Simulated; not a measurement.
# La4Ag4, a composed functional: a self-consistent calculation at fixed positions

Program: an electronic-structure code (development build), plane waves with its own PAW datasets. The cell is strained, with displaced atoms. It was generated, and needn't be a real material.

## Input

Lengths are in Å, energies in eV and positions fractional. Keys for the starting density, mixing and convergence are left out.

```yaml
crystal:
  lattice:
    - [7.745607, -0.079093, 0.091337]
    - [-0.079093, 7.256889, -0.019324]
    - [0.045669, -0.009662, 3.859158]
  atoms:
    - { symbol: La, position: [0.263533, 0.230809, 0.543989] }
    - { symbol: La, position: [0.282172, 0.760351, 0.503021] }
    - { symbol: La, position: [0.749869, 0.264191, 0.482464] }
    - { symbol: La, position: [0.762563, 0.739443, 0.475966] }
    - { symbol: Ag, position: [0.000788, 0.977215, 0.980062] }
    - { symbol: Ag, position: [0.979887, 0.511135, 0.019045] }
    - { symbol: Ag, position: [0.510613, 0.036219, 0.990897] }
    - { symbol: Ag, position: [0.517186, 0.469954, 0.977909] }
kpoints:
  mp_grid: { grid: [3, 3, 5], shift: [0.5, 0.0, 0.0] }
magnetization:
  spin_polarized: false
scf:
  occupations: { method: gaussian, width: 0.0435 }
  lower_state_search: "off"
hamiltonian:
  pseudopotentials: { kind: paw }
  xc: { exchange: r2scan, correlation: pbe }
basis:
  ecutwfc: 500
```

## Result

- Free energy: -55471.0615 eV per cell, -6933.8827 eV per atom (its zero depends on the PAW datasets)
- Energy extrapolated to zero smearing: -55471.0568 eV per cell
- Valence electrons: 120
- k-points at the start of the run: 23
- Spin: not polarised

Electrons near each atom are the smooth valence density's integral over a sphere (radii in Å: La 1.40, Ag 1.40). The spheres may overlap, only waves up to 11 Å⁻¹ are summed, and the values aren't ionic charges.

| Atom | Electrons |
|---|---|
| La 1 | 8.21 |
| La 2 | 8.17 |
| La 3 | 8.24 |
| La 4 | 8.22 |
| Ag 5 | 18.10 |
| Ag 6 | 18.13 |
| Ag 7 | 18.18 |
| Ag 8 | 18.17 |

Long-wave Fourier components of the smooth valence density, as its integral over the cell times exp(-iG·r), in electrons:

| h k l | d, Å | Re | Im |
|---|---|---|---|
| 1 0 0 | 7.743 | -1.91 | 5.46 |
| 0 1 0 | 7.256 | -0.01 | -3.49 |
| 1 -1 0 | 5.351 | -0.52 | -15.6 |
| 1 1 0 | 5.240 | 0.23 | 4.63 |
| 2 0 0 | 3.871 | 36.1 | 2.51 |
| 0 0 1 | 3.858 | 36.3 | 3.15 |
| 0 2 0 | 3.628 | 33.5 | 0.70 |
| 1 0 1 | 3.486 | 3.63 | 1.05 |
| 2 -1 0 | 3.446 | 3.33 | 0.05 |
| 1 0 -1 | 3.421 | -1.65 | 6.65 |
| 0 1 -1 | 3.413 | -2.03 | -5.44 |
| 0 1 1 | 3.400 | 1.55 | -0.41 |
| 2 1 0 | 3.386 | -2.67 | -4.61 |
| 1 -2 0 | 3.312 | 3.19 | 0.74 |

This state isn't known to be the ground state.
